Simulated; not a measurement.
# Ni2Mn6N2, r2SCAN +U: a self-consistent calculation at fixed positions

Program: an electronic-structure code (development build), plane waves with its own PAW datasets. The cell is strained, with displaced atoms. It was generated, and needn't be a real material.

## Input

Lengths are in Å, energies in eV and positions fractional. Keys for the starting density, mixing and convergence are left out.

```yaml
crystal:
  lattice:
    - [7.644518, 0.069376, 0.061465]
    - [0.034688, 3.956684, 0.0745]
    - [0.030732, 0.0745, 3.810103]
  atoms:
    - { symbol: Ni, position: [0.976127, 0.96327, 0.008775] }
    - { symbol: Ni, position: [0.493965, 0.024069, 0.043994] }
    - { symbol: Mn, position: [0.001148, 0.462634, 0.416327] }
    - { symbol: Mn, position: [0.490137, 0.465195, 0.491342] }
    - { symbol: Mn, position: [0.278072, 0.042386, 0.469773] }
    - { symbol: Mn, position: [0.737256, 0.966772, 0.476252] }
    - { symbol: Mn, position: [0.250268, 0.493823, 0.989054] }
    - { symbol: Mn, position: [0.747662, 0.51648, 0.97925] }
    - { symbol: "N", position: [0.251669, 0.483409, 0.495802] }
    - { symbol: "N", position: [0.752537, 0.502048, 0.495117] }
kpoints:
  mp_grid: { grid: [3, 5, 5], shift: [0.5, 0.5, 0.5] }
magnetization:
  spin_polarized: false
scf:
  occupations: { method: fermi_dirac }
  lower_state_search: "off"
hamiltonian:
  pseudopotentials: { kind: paw }
  xc: r2scan
  hubbard: { projectors: atomic, sites: [{ species: Mn, l: d, u_eff: 1.27 }] }
basis:
  ecutwfc: 500
```

## Result

- Free energy: -35871.1112 eV per cell, -3587.1111 eV per atom (its zero depends on the PAW datasets)
- Energy extrapolated to zero smearing: -35870.8648 eV per cell
- Valence electrons: 136
- k-points at the start of the run: 38
- Spin: not polarised

Electrons near each atom are the smooth valence density's integral over a sphere (radii in Å: Ni 1.38, Mn 1.40, N 1.02). The spheres may overlap, only waves up to 11 Å⁻¹ are summed, and the values aren't ionic charges.

| Atom | Electrons |
|---|---|
| Ni 1 | 17.53 |
| Ni 2 | 17.72 |
| Mn 3 | 14.99 |
| Mn 4 | 15.27 |
| Mn 5 | 15.21 |
| Mn 6 | 14.99 |
| Mn 7 | 15.12 |
| Mn 8 | 15.13 |
| N 9 | 5.34 |
| N 10 | 5.22 |

Eigenvalues of the Hubbard occupation matrices (for one spin):

- Mn 3 3d: 0.54 0.61 0.64 0.66 0.77
- Mn 4 3d: 0.51 0.62 0.64 0.66 0.79
- Mn 5 3d: 0.55 0.59 0.62 0.70 0.76
- Mn 6 3d: 0.55 0.60 0.63 0.66 0.78
- Mn 7 3d: 0.49 0.61 0.65 0.67 0.80
- Mn 8 3d: 0.54 0.61 0.64 0.66 0.78

Long-wave Fourier components of the smooth valence density, as the integral over the cell of the density times exp(-iG·r), in electrons:

| h k l | d, Å | Re | Im |
|---|---|---|---|
| 1 0 0 | 7.643 | -3.95 | 1.12 |
| 0 1 0 | 3.954 | -1.88 | -4.49 |
| 2 0 0 | 3.821 | -1.09 | 9.01 |
| 0 0 1 | 3.808 | 0.10 | -13.4 |
| 1 1 0 | 3.537 | -11.2 | 8.38 |
| 1 -1 0 | 3.487 | 5.17 | -2.97 |
| 1 0 1 | 3.430 | 3.28 | 0.72 |
| 1 0 -1 | 3.387 | 5.69 | 3.51 |
| 0 1 1 | 2.796 | 8.78 | 2.79 |
| 2 1 0 | 2.772 | 14.0 | 2.06 |
| 2 -1 0 | 2.724 | 12.3 | 8.90 |
| 2 0 1 | 2.719 | 12.7 | -6.81 |
| 0 1 -1 | 2.692 | 12.5 | 10.5 |
| 2 0 -1 | 2.676 | 10.8 | 9.68 |

This state isn't known to be the ground state. Spin polarisation was switched off, and a magnetic state may lie much lower.
